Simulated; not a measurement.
# Cl4OsNi, a composed functional: a self-consistent calculation at fixed positions

Program: an electronic-structure code (development build), plane waves with its own PAW datasets. The cell is a crystal's, with a point defect. It was generated, and needn't be a real material.

## Input

Lengths are in Å, energies in eV and positions fractional. Keys for the starting density, mixing and convergence are left out.

```yaml
crystal:
  lattice:
    - [4.067052, 4.366797, 0.034133]
    - [4.063778, -4.363679, -0.018879]
    - [-0.006849, -0.022667, -3.687412]
  atoms:
    - { symbol: Cl, position: [0.187132, 0.822634, 0.575631], spin: 0.0 }
    - { symbol: Cl, position: [0.792645, 0.197271, 0.487902], spin: 0.0 }
    - { symbol: Os, position: [0.997663, 0.043166, 0.015725], spin: 2.0 }
    - { symbol: Cl, position: [0.3149, 0.2347, 0.021372], spin: 0.0 }
    - { symbol: Cl, position: [0.748651, 0.713779, 0.910152], spin: 0.0 }
    - { symbol: Ni, position: [0.682845, 0.571924, 0.480615], spin: 2.0 }
kpoints:
  mp_grid: { grid: [3, 3, 5], shift: [0, 0, 0] }
magnetization:
  spin_polarized: true
scf:
  occupations: { method: fermi_dirac }
hamiltonian:
  pseudopotentials: { kind: paw }
  xc:
    exchange: pbe
    correlation: pbe
    exx: { coeff: 0.118, omega: 0.242 }
basis:
  ecutwfc: 420
```

## Result

- Free energy: -21542.3157 eV per cell, -3590.3859 eV per atom (its zero depends on the PAW datasets)
- Energy extrapolated to zero smearing: -21542.2882 eV per cell
- Valence electrons: 62
- k-points at the start of the run: 23
- Spin: collinear
- Total spin moment of the cell: about 2.0 μB

Electrons near each atom are the smooth valence density's integral over a sphere (radii in Å: Cl 1.28, Os 1.40, Ni 1.38). The spheres may overlap, only waves up to 11 Å⁻¹ are summed, and the values aren't ionic charges. The spin moments are the program's own, from other spheres that don't overlap.

| Atom | Electrons | Spin moment, μB |
|---|---|---|
| Cl 1 | 6.21 | 0.00 |
| Cl 2 | 6.31 | 0.05 |
| Os 3 | 14.87 | 0.45 |
| Cl 4 | 6.39 | 0.10 |
| Cl 5 | 6.83 | 0.06 |
| Ni 6 | 18.04 | 0.89 |

Long-wave Fourier components of the smooth valence density, as its integral over the cell times exp(-iG·r), in electrons:

| h k l | d, Å | Re | Im |
|---|---|---|---|
| 1 0 0 | 5.952 | 8.23 | 15.8 |
| 0 1 0 | 5.948 | 1.93 | 3.17 |
| 1 -1 0 | 4.365 | 25.2 | -11.1 |
| 1 1 0 | 4.065 | 10.7 | -17.7 |
| 0 0 1 | 3.687 | -4.20 | 0.70 |
| 1 0 -1 | 3.150 | 10.4 | -13.6 |
| 0 1 1 | 3.142 | 14.7 | -7.91 |
| 0 1 -1 | 3.126 | 22.0 | -9.30 |
| 1 0 1 | 3.119 | 12.1 | -12.7 |
| 2 0 0 | 2.976 | -11.1 | -7.98 |
| 0 2 0 | 2.974 | 4.79 | -16.9 |
| 1 -1 -1 | 2.834 | 7.33 | 10.6 |
| 1 -1 1 | 2.800 | 8.29 | 7.67 |
| 2 -1 0 | 2.740 | 4.55 | 15.0 |

This state isn't known to be the ground state.
